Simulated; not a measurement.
# COF4, a composed functional: a self-consistent calculation at fixed positions

Program: an electronic-structure code (development build), plane waves with its own PAW datasets. The system is an isolated atom, molecule or cluster in a periodic box.

## Input

Lengths are in Å, energies in eV and positions fractional. Keys for the starting density, mixing and convergence are left out.

```yaml
crystal:
  lattice:
    - [12.083431, 0.0, 0.0]
    - [0.0, 12.082422, 0.0]
    - [0.0, 0.0, 12.881097]
  atoms:
    - { symbol: C, position: [0.503624365, 0.488941443, 0.458592279] }
    - { symbol: O, position: [0.515605587, 0.416916096, 0.55346115] }
    - { symbol: F, position: [0.529725289, 0.583083904, 0.475146341] }
    - { symbol: F, position: [0.583118727, 0.435798233, 0.391065771] }
    - { symbol: F, position: [0.416881273, 0.477703314, 0.414658373] }
    - { symbol: F, position: [0.456774088, 0.469260913, 0.608934229] }
kpoints:
  mp_grid: { grid: [1, 1, 1], shift: [0.0, 0.0, 0.0] }
magnetization:
  spin_polarized: false
scf:
  occupations: { method: gaussian, width: 0.1876 }
  lower_state_search: "off"
hamiltonian:
  pseudopotentials: { kind: paw }
  xc: { exchange: { b88: 0.46, rpw86: 0.54 }, correlation: vwn5 }
basis:
  ecutwfc: 420
```

## Result

- Free energy: -4116.0305 eV per cell, -686.0051 eV per atom (its zero depends on the PAW datasets)
- Energy extrapolated to zero smearing: -4116.0305 eV per cell
- Valence electrons: 38
- k-points at the start of the run: 1
- Spin: not polarised

Electrons near each atom are the smooth valence density's integral over a sphere (radii in Å: C 1.06, O 0.95, F 0.96). The spheres may overlap, only waves up to 11 Å⁻¹ are summed, and the values aren't ionic charges.

| Atom | Electrons |
|---|---|
| C 1 | 6.82 |
| O 2 | 6.35 |
| F 3 | 7.04 |
| F 4 | 6.79 |
| F 5 | 7.05 |
| F 6 | 7.23 |

Long-wave Fourier components of the smooth valence density, as its integral over the cell times exp(-iG·r), in electrons:

| h k l | d, Å | Re | Im |
|---|---|---|---|
| 0 0 1 | 12.881 | -32.6 | -3.65 |
| 1 0 0 | 12.083 | -34.9 | 0.19 |
| 0 1 0 | 12.082 | -34.7 | -4.86 |
| 1 0 1 | 8.813 | 31.7 | 2.43 |
| 1 0 -1 | 8.813 | 28.4 | -2.91 |
| 0 1 1 | 8.812 | 29.7 | 6.97 |
| 0 1 -1 | 8.812 | 29.7 | 0.21 |
| 1 1 0 | 8.544 | 32.0 | 4.52 |
| 1 -1 0 | 8.544 | 31.6 | -3.97 |
| 1 1 1 | 7.120 | -29.1 | -6.40 |
| 1 1 -1 | 7.120 | -25.7 | -0.18 |
| 1 -1 1 | 7.120 | -28.5 | 1.12 |
| 1 -1 -1 | 7.120 | -26.1 | 4.78 |
| 0 0 2 | 6.441 | 19.2 | 6.04 |

This state isn't known to be the ground state.
